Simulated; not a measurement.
# Na4I2H2, Hartree-Fock: a self-consistent calculation at fixed positions

Program: an electronic-structure code (development build), plane waves with its own PAW datasets. The cell is a known structure type with other elements put in, then strained and with its atoms displaced. It was generated, and needn't be a real material.

## Input

Lengths are in Å, energies in eV and positions fractional. Keys for the starting density, mixing and convergence are left out.

```yaml
crystal:
  lattice:
    - [4.040118, 0.025713, 0.036516]
    - [0.043827, 6.856008, 0.031858]
    - [0.044468, -2.319734, 6.596442]
  atoms:
    - { symbol: Na, position: [0.079672, 0.779602, 0.271412] }
    - { symbol: Na, position: [0.564563, 0.758151, 0.731349] }
    - { symbol: Na, position: [0.993456, 0.239582, 0.753216] }
    - { symbol: Na, position: [0.476321, 0.250963, 0.265429] }
    - { symbol: I, position: [0.559904, 0.493319, 0.022591] }
    - { symbol: I, position: [0.995488, 0.497007, 0.511575] }
    - { symbol: H, position: [0.059853, 0.986382, 0.961082] }
    - { symbol: H, position: [0.475872, 0.007206, 0.479418] }
kpoints:
  mp_grid: { grid: [3, 2, 2], shift: [0, 0, 0] }
magnetization:
  spin_polarized: false
scf:
  occupations: { method: fermi_dirac, width: 0.0372 }
hamiltonian:
  pseudopotentials: { kind: paw }
  xc: hf
basis:
  ecutwfc: 420
```

## Result

The hybrid ran on the mesh above. Its free energy and density were then corrected to a 5×3×3 mesh, by adding the change that a PBE run showed between the two meshes.

- Free energy: -20844.8624 eV per cell, -2605.6078 eV per atom (its zero depends on the PAW datasets)
- Valence electrons: 72
- k-points at the start of the run: 8
- Spin: not polarised

Electrons near each atom are the smooth valence density's integral over a sphere (radii in Å: Na 1.40, I 1.40, H 0.66). The spheres may overlap, only waves up to 11 Å⁻¹ are summed, and the values aren't ionic charges.

| Atom | Electrons |
|---|---|
| Na 1 | 8.25 |
| Na 2 | 8.31 |
| Na 3 | 8.30 |
| Na 4 | 8.35 |
| I 5 | 15.29 |
| I 6 | 15.33 |
| H 7 | 0.59 |
| H 8 | 0.60 |

Long-wave Fourier components of the smooth valence density, as its integral over the cell times exp(-iG·r), in electrons:

| h k l | d, Å | Re | Im |
|---|---|---|---|
| 0 0 1 | 6.606 | -2.75 | -0.85 |
| 0 1 0 | 6.478 | -25.5 | -1.01 |
| 0 1 -1 | 5.640 | 0.09 | -2.20 |
| 1 0 0 | 4.039 | 0.58 | 3.00 |
| 0 1 1 | 4.014 | -0.31 | -0.88 |
| 1 0 1 | 3.474 | -26.1 | 7.99 |
| 1 1 0 | 3.455 | 0.43 | -5.56 |
| 0 1 -2 | 3.433 | -23.5 | -6.04 |
| 1 0 -1 | 3.419 | -12.3 | -0.25 |
| 1 -1 0 | 3.400 | 0.44 | -5.33 |
| 0 2 -1 | 3.378 | -0.79 | 1.38 |
| 0 0 2 | 3.303 | -3.85 | -2.14 |
| 1 1 -1 | 3.284 | -1.83 | 3.58 |
| 1 -1 1 | 3.284 | -4.66 | -1.89 |

This state isn't known to be the ground state.
